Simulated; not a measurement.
# Ti2YbRh2, PBEsol: a self-consistent calculation at fixed positions

Program: an electronic-structure code (development build), plane waves with its own PAW datasets. The cell is a known structure type with other elements put in, then strained and with its atoms displaced. It was generated, and needn't be a real material.

## Input

Lengths are in Å, energies in eV and positions fractional. Keys for the starting density, mixing and convergence are left out.

```yaml
crystal:
  lattice:
    - [-0.005688, 4.034616, 0.003549]
    - [4.049103, -0.005688, 0.006086]
    - [2.014168, 2.010067, -5.005033]
  atoms:
    - { symbol: Ti, position: [0.385744, 0.368624, 0.247502] }
    - { symbol: Ti, position: [0.625287, 0.625219, 0.75396] }
    - { symbol: Yb, position: [0.99205, 5.8e-05, 0.995523] }
    - { symbol: Rh, position: [0.749335, 0.265495, 0.492984] }
    - { symbol: Rh, position: [0.259788, 0.761649, 0.505442] }
kpoints:
  mp_grid: { grid: [5, 5, 4], shift: [0.5, 0.5, 0.5] }
magnetization:
  spin_polarized: false
scf:
  occupations: { method: fermi_dirac }
  lower_state_search: "off"
hamiltonian:
  pseudopotentials: { kind: paw }
  xc: pbesol
basis:
  ecutwfc: 420
```

## Result

- Free energy: -31302.6956 eV per cell, -6260.5391 eV per atom (its zero depends on the PAW datasets)
- Energy extrapolated to zero smearing: -31302.5676 eV per cell
- Valence electrons: 82
- k-points at the start of the run: 50
- Spin: not polarised

Electrons near each atom are the smooth valence density's integral over a sphere (radii in Å: Ti 1.40, Yb 1.40, Rh 1.40). The spheres may overlap, only waves up to 11 Å⁻¹ are summed, and the values aren't ionic charges.

| Atom | Electrons |
|---|---|
| Ti 1 | 11.65 |
| Ti 2 | 11.62 |
| Yb 3 | 22.15 |
| Rh 4 | 16.68 |
| Rh 5 | 16.68 |

Long-wave Fourier components of the smooth valence density, as its integral over the cell times exp(-iG·r), in electrons:

| h k l | d, Å | Re | Im |
|---|---|---|---|
| 0 0 1 | 5.010 | -7.61 | 0.43 |
| 0 1 0 | 3.758 | 6.31 | -0.21 |
| 0 1 1 | 3.750 | 5.18 | 0.38 |
| 1 0 0 | 3.745 | 5.12 | 1.38 |
| 1 0 1 | 3.740 | 8.27 | 1.87 |
| 1 -1 0 | 2.862 | 9.42 | -1.15 |
| 1 1 1 | 2.854 | 9.53 | 3.20 |
| 0 1 -1 | 2.580 | 24.9 | -0.31 |
| 1 0 -1 | 2.575 | 23.3 | 0.08 |
| 0 1 2 | 2.573 | 24.6 | 0.80 |
| 1 0 2 | 2.571 | 21.7 | 1.23 |
| 0 0 2 | 2.505 | 20.0 | 1.11 |
| 1 -1 1 | 2.486 | 31.6 | 2.25 |
| 1 -1 -1 | 2.484 | 33.0 | 1.19 |

This state isn't known to be the ground state.
